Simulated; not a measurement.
# Bi6CrS, PBE +U: a self-consistent calculation at fixed positions

Program: an electronic-structure code (development build), plane waves with its own PAW datasets. The cell is a known structure type with other elements put in, at an estimated volume. It was generated, and needn't be a real material.

## Input

Lengths are in Å, energies in eV and positions fractional. Keys for the starting density, mixing and convergence are left out.

```yaml
crystal:
  lattice:
    - [6.618525, 0.0, 0.0]
    - [-3.309263, 5.731813, 0.0]
    - [0.0, -3.821205, 6.137108]
  atoms:
    - { symbol: Bi, position: [0.2385, 0.857, 0.7855] }
    - { symbol: Bi, position: [0.9285, 0.167, 0.7855] }
    - { symbol: Bi, position: [0.6185, 0.547, 0.7855] }
    - { symbol: Bi, position: [0.7615, 0.143, 0.2145] }
    - { symbol: Bi, position: [0.0715, 0.833, 0.2145] }
    - { symbol: Bi, position: [0.3815, 0.453, 0.2145] }
    - { symbol: Cr, position: [0.0, 0.0, 0.0] }
    - { symbol: S, position: [0.5, 0.0, 0.5] }
kpoints:
  mp_grid: { grid: [4, 4, 3], shift: [0.0, 0.0, 0.0] }
magnetization:
  spin_polarized: true
scf:
  occupations: { method: fermi_dirac }
hamiltonian:
  pseudopotentials: { kind: paw }
  xc: pbe
  hubbard:
    projectors: all-electron-ortho-atomic
    sites:
      - { species: Cr, l: d, u_eff: 4.13 }
      - { species: S, l: p, u_eff: 0.0 }
    v: [{ species: [Cr, S], l: [d, p], v: 0.91, r_cut: 5.881 }]
basis:
  ecutwfc: 420
```

## Result

- Free energy: -78650.8540 eV per cell, -9831.3568 eV per atom (its zero depends on the PAW datasets)
- Energy extrapolated to zero smearing: -78650.7670 eV per cell
- Valence electrons: 110
- k-points at the start of the run: 26
- Spin: collinear
- Total spin moment of the cell: about 2.3 μB

Electrons near each atom are the smooth valence density's integral over a sphere (radii in Å: Bi 1.40, Cr 1.40, S 1.32). The spheres may overlap, only waves up to 11 Å⁻¹ are summed, and the values aren't ionic charges. The spin moments are the program's own, from other spheres that don't overlap.

| Atom | Electrons | Spin moment, μB |
|---|---|---|
| Bi 1 | 12.86 | -0.03 |
| Bi 2 | 12.86 | -0.03 |
| Bi 3 | 12.86 | -0.03 |
| Bi 4 | 12.86 | -0.03 |
| Bi 5 | 12.86 | -0.03 |
| Bi 6 | 12.86 | -0.03 |
| Cr 7 | 14.46 | 2.49 |
| S 8 | 5.23 | 0.02 |

Long-wave Fourier components of the smooth valence density, as its integral over the cell times exp(-iG·r), in electrons:

| h k l | d, Å | Re | Im |
|---|---|---|---|
| 0 0 1 | 6.137 | 24.4 | 0.00 |
| 1 0 0 | 5.473 | 13.4 | 0.00 |
| 1 -1 0 | 5.473 | 13.4 | 0.00 |
| 0 1 -1 | 5.473 | 13.4 | 0.00 |
| 1 0 -1 | 4.866 | 20.0 | 0.00 |
| 0 1 0 | 4.866 | 20.0 | 0.00 |
| 1 -1 1 | 4.866 | 20.0 | 0.00 |
| 1 0 1 | 3.589 | 13.0 | 0.00 |
| 0 1 -2 | 3.589 | 13.0 | 0.00 |
| 1 -1 -1 | 3.589 | 13.0 | 0.00 |
| 2 -1 0 | 3.309 | -12.2 | 0.00 |
| 1 1 -1 | 3.309 | -12.2 | 0.00 |
| 1 -2 1 | 3.309 | -12.2 | 0.00 |
| 0 1 1 | 3.098 | 4.35 | 0.00 |

This state isn't known to be the ground state.
